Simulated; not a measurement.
# Zn15Se16, r2SCAN: a self-consistent calculation at fixed positions

Program: an electronic-structure code (development build), plane waves with its own PAW datasets. The cell is a crystal's, with a point defect. It was generated, and needn't be a real material.

## Input

Lengths are in Å, energies in eV and positions fractional. Keys for the starting density, mixing and convergence are left out.

```yaml
crystal:
  lattice:
    - [-5.63016081, 5.63016081, 5.63016081]
    - [5.63016081, -5.63016081, 5.63016081]
    - [5.63016081, 5.63016081, -5.63016081]
  atoms:
    - { symbol: Zn, position: [0.0, 0.25, 0.75] }
    - { symbol: Zn, position: [0.0, 0.5, 0.5] }
    - { symbol: Zn, position: [0.0, 0.75, 0.25] }
    - { symbol: Zn, position: [0.25, 0.0, 0.75] }
    - { symbol: Zn, position: [0.25, 0.25, 0.5] }
    - { symbol: Zn, position: [0.25, 0.5, 0.25] }
    - { symbol: Zn, position: [0.25, 0.75, 0.0] }
    - { symbol: Zn, position: [0.5, 0.0, 0.5] }
    - { symbol: Zn, position: [0.5, 0.25, 0.25] }
    - { symbol: Zn, position: [0.5, 0.5, 0.0] }
    - { symbol: Zn, position: [0.5, 0.75, 0.75] }
    - { symbol: Zn, position: [0.75, 0.0, 0.25] }
    - { symbol: Zn, position: [0.75, 0.25, 0.0] }
    - { symbol: Zn, position: [0.75, 0.5, 0.75] }
    - { symbol: Zn, position: [0.75, 0.75, 0.5] }
    - { symbol: Se, position: [0.25, 0.25, 0.25], spin: 0.5 }
    - { symbol: Se, position: [0.25, 0.5, 0.0] }
    - { symbol: Se, position: [0.25, 0.75, 0.75] }
    - { symbol: Se, position: [0.25, 0.0, 0.5] }
    - { symbol: Se, position: [0.5, 0.25, 0.0] }
    - { symbol: Se, position: [0.5, 0.5, 0.75] }
    - { symbol: Se, position: [0.5, 0.75, 0.5] }
    - { symbol: Se, position: [0.5, 0.0, 0.25] }
    - { symbol: Se, position: [0.75, 0.25, 0.75] }
    - { symbol: Se, position: [0.75, 0.5, 0.5] }
    - { symbol: Se, position: [0.75, 0.75, 0.25] }
    - { symbol: Se, position: [0.75, 0.0, 0.0], spin: 0.5 }
    - { symbol: Se, position: [0.0, 0.25, 0.5] }
    - { symbol: Se, position: [0.0, 0.5, 0.25] }
    - { symbol: Se, position: [0.0, 0.75, 0.0], spin: 0.5 }
    - { symbol: Se, position: [0.0, 0.0, 0.75], spin: 0.5 }
kpoints:
  mp_grid: { grid: [3, 3, 3], shift: [0.0, 0.0, 0.0] }
magnetization:
  spin_polarized: true
scf:
  occupations: { method: fermi_dirac }
hamiltonian:
  pseudopotentials: { kind: paw }
  xc: r2scan
basis:
  ecutwfc: 500
```

## Result

- Free energy: -137558.6214 eV per cell, -4437.3749 eV per atom (its zero depends on the PAW datasets)
- Energy extrapolated to zero smearing: -137558.4760 eV per cell
- Valence electrons: 436
- k-points at the start of the run: 4
- Spin: collinear, with every site's spin moment under 0.01 μB

Electrons near each atom are the smooth valence density's integral over a sphere (radii in Å: Zn 1.40, Se 1.40). The spheres may overlap, only waves up to 11 Å⁻¹ are summed, and the values aren't ionic charges.

| Atom | Electrons |
|---|---|
| Zn 1 | 11.31 |
| Zn 2 | 11.32 |
| Zn 3 | 11.31 |
| Zn 4 | 11.31 |
| Zn 5 | 11.31 |
| Zn 6 | 11.31 |
| Zn 7 | 11.31 |
| Zn 8 | 11.32 |
| Zn 9 | 11.31 |
| Zn 10 | 11.32 |
| Zn 11 | 11.31 |
| Zn 12 | 11.31 |
| Zn 13 | 11.31 |
| Zn 14 | 11.31 |
| Zn 15 | 11.31 |
| Se 16 | 15.03 |
| Se 17 | 15.17 |
| Se 18 | 15.17 |
| Se 19 | 15.17 |
| Se 20 | 15.17 |
| Se 21 | 15.17 |
| Se 22 | 15.17 |
| Se 23 | 15.17 |
| Se 24 | 15.17 |
| Se 25 | 15.17 |
| Se 26 | 15.17 |
| Se 27 | 15.03 |
| Se 28 | 15.17 |
| Se 29 | 15.17 |
| Se 30 | 15.03 |
| Se 31 | 15.03 |

Long-wave Fourier components of the smooth valence density, as its integral over the cell times exp(-iG·r), in electrons:

| h k l | d, Å | Re | Im |
|---|---|---|---|
| 0 0 1 | 7.962 | -11.1 | 0.00 |
| 0 1 0 | 7.962 | -11.1 | 0.00 |
| 0 1 -1 | 7.962 | -11.1 | 0.00 |
| 1 0 0 | 7.962 | -11.1 | 0.00 |
| 1 0 -1 | 7.962 | -11.1 | 0.00 |
| 1 -1 0 | 7.962 | -11.1 | 0.00 |
| 1 1 -1 | 5.630 | -10.6 | 0.00 |
| 1 -1 1 | 5.630 | -10.6 | 0.00 |
| 1 -1 -1 | 5.630 | -10.6 | 0.00 |
| 0 1 1 | 4.597 | -9.96 | 0.07 |
| 0 1 -2 | 4.597 | -9.96 | 0.07 |
| 0 2 -1 | 4.597 | -9.96 | -0.07 |
| 1 0 1 | 4.597 | -9.96 | 0.07 |
| 1 0 -2 | 4.597 | -9.96 | 0.07 |

This state isn't known to be the ground state.
